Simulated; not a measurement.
# Cr2Pb4, r2SCAN with spin-orbit coupling: a self-consistent calculation at fixed positions

Program: an electronic-structure code (development build), plane waves with its own PAW datasets. The cell is strained, with displaced atoms. It was generated, and needn't be a real material.

## Input

Lengths are in Å, energies in eV and positions fractional. Keys for the starting density, mixing and convergence are left out.

```yaml
crystal:
  lattice:
    - [-0.033708, 5.745473, 0.157808]
    - [7.020814, -2.914308, 0.194294]
    - [2.780059, -0.19789, -6.472789]
  atoms:
    - { symbol: Cr, position: [0.754646, 0.618462, 0.657168], spin: 3, spin_axis: [0.39448, -0.02808, -0.91847] }
    - { symbol: Cr, position: [0.176156, 0.361474, 0.365412], spin: -3, spin_axis: [0.39448, -0.02808, -0.91847] }
    - { symbol: Pb, position: [0.195707, 0.299108, 0.891227] }
    - { symbol: Pb, position: [0.843401, 0.721322, 0.121402] }
    - { symbol: Pb, position: [0.621714, 0.08515, 0.720458] }
    - { symbol: Pb, position: [0.472375, 0.943536, 0.223587] }
kpoints:
  mp_grid: { grid: [4, 3, 3], shift: [0.5, 0.5, 0.0] }
magnetization:
  noncollinear: true
  spin_orbit: true
scf:
  occupations: { method: cold, width: 0.1718 }
hamiltonian:
  pseudopotentials: { kind: paw_fr }
  xc: r2scan
basis:
  ecutwfc: 500
```

## Result

- Free energy: -54308.0028 eV per cell, -9051.3338 eV per atom (its zero depends on the PAW datasets)
- Energy extrapolated to zero smearing: -54308.0057 eV per cell
- Valence electrons: 84
- k-points at the start of the run: 36
- Spin: spinor wavefunctions
- Total spin moment of the cell: about (0.0, 0.0, 0.0) μB

Electrons near each atom are the smooth valence density's integral over a sphere (radii in Å: Cr 1.40, Pb 1.40). The spheres may overlap, only waves up to 11 Å⁻¹ are summed, and the values aren't ionic charges. The spin moments are the program's own, under a smooth weight round each atom that overlaps its neighbours', so an atom can show some of a neighbour's spin and they needn't add up to the total.

| Atom | Electrons | Spin moment (x, y, z), μB |
|---|---|---|
| Cr 1 | 12.66 | 1.55, -0.11, -3.60 |
| Cr 2 | 12.65 | -1.55, 0.11, 3.61 |
| Pb 3 | 11.92 | 0.00, 0.00, -0.01 |
| Pb 4 | 11.92 | 0.00, 0.00, 0.01 |
| Pb 5 | 11.92 | -0.01, 0.00, 0.01 |
| Pb 6 | 11.92 | 0.01, 0.00, -0.02 |

Long-wave Fourier components of the smooth valence density, as its integral over the cell times exp(-iG·r), in electrons:

| h k l | d, Å | Re | Im |
|---|---|---|---|
| 0 0 1 | 6.569 | 2.48 | 0.34 |
| 0 1 0 | 6.543 | -1.64 | -2.69 |
| 0 1 1 | 5.788 | 16.6 | -0.23 |
| 1 0 0 | 5.275 | -3.42 | 5.84 |
| 1 -1 0 | 5.236 | 7.73 | 5.51 |
| 1 -1 -1 | 4.547 | -0.89 | -5.79 |
| 1 0 1 | 4.315 | -10.9 | -4.99 |
| 0 1 -1 | 3.977 | -2.32 | 5.50 |
| 1 0 -1 | 3.937 | 15.9 | 0.30 |
| 1 -1 1 | 3.755 | 9.63 | 0.35 |
| 1 -2 -1 | 3.560 | 4.79 | 4.39 |
| 1 1 0 | 3.489 | -43.3 | 2.10 |
| 0 1 2 | 3.477 | 18.4 | -7.72 |
| 1 1 1 | 3.466 | -4.50 | 9.03 |

This state isn't known to be the ground state.
